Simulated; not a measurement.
# LaBAl2Ru2, PBE: a self-consistent calculation at fixed positions

Program: an electronic-structure code (development build), plane waves with its own PAW datasets. The cell is strained, with displaced atoms. It was generated, and needn't be a real material.

## Input

Lengths are in Å, energies in eV and positions fractional. Keys for the starting density, mixing and convergence are left out.

```yaml
crystal:
  lattice:
    - [4.252594, -0.025758, -0.010064]
    - [-0.025758, 4.235631, 0.000301]
    - [-0.013532, 0.000405, 5.660367]
  atoms:
    - { symbol: La, position: [0.997047, 0.019342, 0.490697] }
    - { symbol: B, position: [0.024495, 0.01735, 0.001394] }
    - { symbol: Al, position: [0.482717, 0.483356, 0.248239] }
    - { symbol: Al, position: [0.509487, 0.498469, 0.748653] }
    - { symbol: Ru, position: [0.001734, 0.508794, 0.01262] }
    - { symbol: Ru, position: [0.516901, 0.003446, 0.002651] }
kpoints:
  mp_grid: { grid: [4, 4, 3], shift: [0.0, 0.0, 0.5] }
magnetization:
  spin_polarized: false
scf:
  occupations: { method: fermi_dirac, width: 0.0191 }
hamiltonian:
  pseudopotentials: { kind: paw }
  xc: pbe
basis:
  ecutwfc: 420
```

## Result

- Free energy: -19241.8971 eV per cell, -3206.9828 eV per atom (its zero depends on the PAW datasets)
- Energy extrapolated to zero smearing: -19241.8944 eV per cell
- Valence electrons: 52
- k-points at the start of the run: 26
- Spin: not polarised

Electrons near each atom are the smooth valence density's integral over a sphere (radii in Å: La 1.40, B 1.15, Al 1.40, Ru 1.40). The spheres may overlap, only waves up to 11 Å⁻¹ are summed, and the values aren't ionic charges.

| Atom | Electrons |
|---|---|
| La 1 | 8.22 |
| B 2 | 3.07 |
| Al 3 | 2.47 |
| Al 4 | 2.33 |
| Ru 5 | 15.44 |
| Ru 6 | 15.43 |

Long-wave Fourier components of the smooth valence density, as its integral over the cell times exp(-iG·r), in electrons:

| h k l | d, Å | Re | Im |
|---|---|---|---|
| 0 0 1 | 5.660 | 22.0 | -1.83 |
| 1 0 0 | 4.252 | 5.73 | 0.91 |
| 0 1 0 | 4.235 | 5.64 | -0.76 |
| 1 0 -1 | 3.408 | -3.10 | 1.67 |
| 1 0 1 | 3.392 | -3.34 | -0.30 |
| 0 1 1 | 3.391 | -3.23 | 1.16 |
| 0 1 -1 | 3.391 | -3.08 | 0.39 |
| 1 -1 0 | 3.019 | -13.0 | 0.84 |
| 1 1 0 | 2.983 | -13.0 | 1.21 |
| 0 0 2 | 2.830 | 22.0 | -1.37 |
| 1 -1 -1 | 2.668 | -19.1 | -0.76 |
| 1 -1 1 | 2.660 | -19.0 | 0.49 |
| 1 1 -1 | 2.642 | -19.0 | 1.04 |
| 1 1 1 | 2.635 | -18.7 | 2.28 |

This state isn't known to be the ground state.
